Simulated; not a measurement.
# Sc4Pt6Si4, a composed functional: a self-consistent calculation at fixed positions

Program: an electronic-structure code (development build), plane waves with its own PAW datasets. The cell is a slab in vacuum. It was generated, and needn't be a real material.

## Input

Lengths are in Å, energies in eV and positions fractional. Keys for the starting density, mixing and convergence are left out.

```yaml
crystal:
  lattice:
    - [3.962133, 0.0, 0.0]
    - [-0.14778, 6.327654, 0.0]
    - [0.0, 0.0, 17.798621]
  atoms:
    - { symbol: Sc, position: [0.942653, 0.374862, 0.097217] }
    - { symbol: Sc, position: [0.895525, 0.60842, 0.418304] }
    - { symbol: Sc, position: [0.984264, 0.901069, 0.17411] }
    - { symbol: Sc, position: [0.946762, 0.139173, 0.34669] }
    - { symbol: Pt, position: [0.489584, 0.195582, 0.225245] }
    - { symbol: Pt, position: [0.426289, 0.850208, 0.306679] }
    - { symbol: Pt, position: [0.51872, 0.721056, 0.055444] }
    - { symbol: Pt, position: [0.399853, 0.341412, 0.469889] }
    - { symbol: Pt, position: [0.963175, 0.999241, 0.02172] }
    - { symbol: Pt, position: [0.986452, 0.554437, 0.253873] }
    - { symbol: Si, position: [0.503472, 0.073064, 0.090107] }
    - { symbol: Si, position: [0.448249, 0.948282, 0.435991] }
    - { symbol: Si, position: [0.440008, 0.611508, 0.192372] }
    - { symbol: Si, position: [0.448412, 0.444391, 0.327796] }
kpoints:
  mp_grid: { grid: [5, 3, 1], shift: [0.5, 0.5, 0.0] }
magnetization:
  spin_polarized: false
scf:
  occupations: { method: methfessel_paxton, width: 0.285 }
  lower_state_search: "off"
hamiltonian:
  pseudopotentials: { kind: paw }
  xc: { exchange: { rpbe: 0.11, rpw86: 0.89 }, correlation: pbe }
basis:
  ecutwfc: 420
```

## Result

- Free energy: -86774.3226 eV per cell, -6198.1659 eV per atom (its zero depends on the PAW datasets)
- Energy extrapolated to zero smearing: -86774.3146 eV per cell
- Valence electrons: 168
- k-points at the start of the run: 8
- Spin: not polarised

Electrons near each atom are the smooth valence density's integral over a sphere (radii in Å: Sc 1.40, Pt 1.40, Si 1.40). The spheres may overlap, only waves up to 11 Å⁻¹ are summed, and the values aren't ionic charges.

| Atom | Electrons |
|---|---|
| Sc 1 | 9.55 |
| Sc 2 | 9.60 |
| Sc 3 | 9.84 |
| Sc 4 | 9.66 |
| Pt 5 | 17.17 |
| Pt 6 | 17.26 |
| Pt 7 | 17.09 |
| Pt 8 | 16.86 |
| Pt 9 | 17.14 |
| Pt 10 | 17.53 |
| Si 11 | 4.13 |
| Si 12 | 3.35 |
| Si 13 | 4.26 |
| Si 14 | 3.96 |

Long-wave Fourier components of the smooth valence density, as its integral over the cell times exp(-iG·r), in electrons:

| h k l | d, Å | Re | Im |
|---|---|---|---|
| 0 0 1 | 17.799 | 10.4 | -104 |
| 0 0 2 | 8.899 | -2.20 | -2.14 |
| 0 1 0 | 6.328 | 4.36 | 3.67 |
| 0 1 1 | 5.962 | 24.2 | 15.0 |
| 0 1 -1 | 5.962 | 16.3 | 16.9 |
| 0 0 3 | 5.933 | 12.9 | -14.2 |
| 0 1 2 | 5.157 | 3.04 | -5.05 |
| 0 1 -2 | 5.157 | -0.58 | 1.81 |
| 0 0 4 | 4.450 | 31.0 | -13.6 |
| 0 1 3 | 4.328 | 24.4 | 23.8 |
| 0 1 -3 | 4.328 | 17.0 | 19.1 |
| 1 0 0 | 3.961 | -2.18 | -0.07 |
| 1 0 1 | 3.866 | 12.2 | 12.4 |
| 1 0 -1 | 3.866 | 13.3 | 10.8 |

This state isn't known to be the ground state.
